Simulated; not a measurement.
# BaAs2Mn2, PBE: a self-consistent calculation at fixed positions

Program: an electronic-structure code (development build), plane waves with its own PAW datasets. The cell is a known structure type with other elements put in, at an estimated volume. It was generated, and needn't be a real material.

## Input

Lengths are in Å, energies in eV and positions fractional. Keys for the starting density, mixing and convergence are left out.

```yaml
crystal:
  lattice:
    - [0.0, 4.112171, 0.0]
    - [4.112171, 0.0, 0.0]
    - [2.056086, 2.056086, -6.652101]
  atoms:
    - { symbol: Ba, position: [0.0, 0.0, 0.0] }
    - { symbol: As, position: [0.357, 0.357, 0.286] }
    - { symbol: As, position: [0.643, 0.643, 0.714] }
    - { symbol: Mn, position: [0.75, 0.25, 0.5] }
    - { symbol: Mn, position: [0.25, 0.75, 0.5] }
kpoints:
  mp_grid: { grid: [5, 5, 3], shift: [0.0, 0.0, 0.0] }
magnetization:
  spin_polarized: false
scf:
  occupations: { method: gaussian, width: 0.0267 }
  lower_state_search: "off"
hamiltonian:
  pseudopotentials: { kind: paw }
  xc: pbe
basis:
  ecutwfc: 420
```

## Result

- Free energy: -23461.1544 eV per cell, -4692.2309 eV per atom (its zero depends on the PAW datasets)
- Energy extrapolated to zero smearing: -23461.1523 eV per cell
- Valence electrons: 70
- k-points at the start of the run: 24
- Spin: not polarised

Electrons near each atom are the smooth valence density's integral over a sphere (radii in Å: Ba 1.40, As 1.40, Mn 1.40). The spheres may overlap, only waves up to 11 Å⁻¹ are summed, and the values aren't ionic charges.

| Atom | Electrons |
|---|---|
| Ba 1 | 7.33 |
| As 2 | 14.20 |
| As 3 | 14.20 |
| Mn 4 | 14.45 |
| Mn 5 | 14.45 |

Long-wave Fourier components of the smooth valence density, as its integral over the cell times exp(-iG·r), in electrons:

| h k l | d, Å | Re | Im |
|---|---|---|---|
| 0 0 1 | 6.652 | -26.1 | 0.00 |
| 0 1 1 | 3.929 | -9.51 | 0.00 |
| 1 0 1 | 3.929 | -9.51 | 0.00 |
| 0 1 0 | 3.929 | -9.51 | 0.00 |
| 1 0 0 | 3.929 | -9.51 | 0.00 |
| 0 0 2 | 3.326 | 6.67 | 0.00 |
| 0 1 2 | 3.015 | 21.6 | 0.00 |
| 0 1 -1 | 3.015 | 21.6 | 0.00 |
| 1 0 2 | 3.015 | 21.6 | 0.00 |
| 1 0 -1 | 3.015 | 21.6 | 0.00 |
| 1 1 1 | 2.908 | 2.61 | 0.00 |
| 1 -1 0 | 2.908 | 2.61 | 0.00 |
| 1 1 0 | 2.664 | 17.8 | 0.00 |
| 1 1 2 | 2.664 | 17.8 | 0.00 |

This state isn't known to be the ground state.
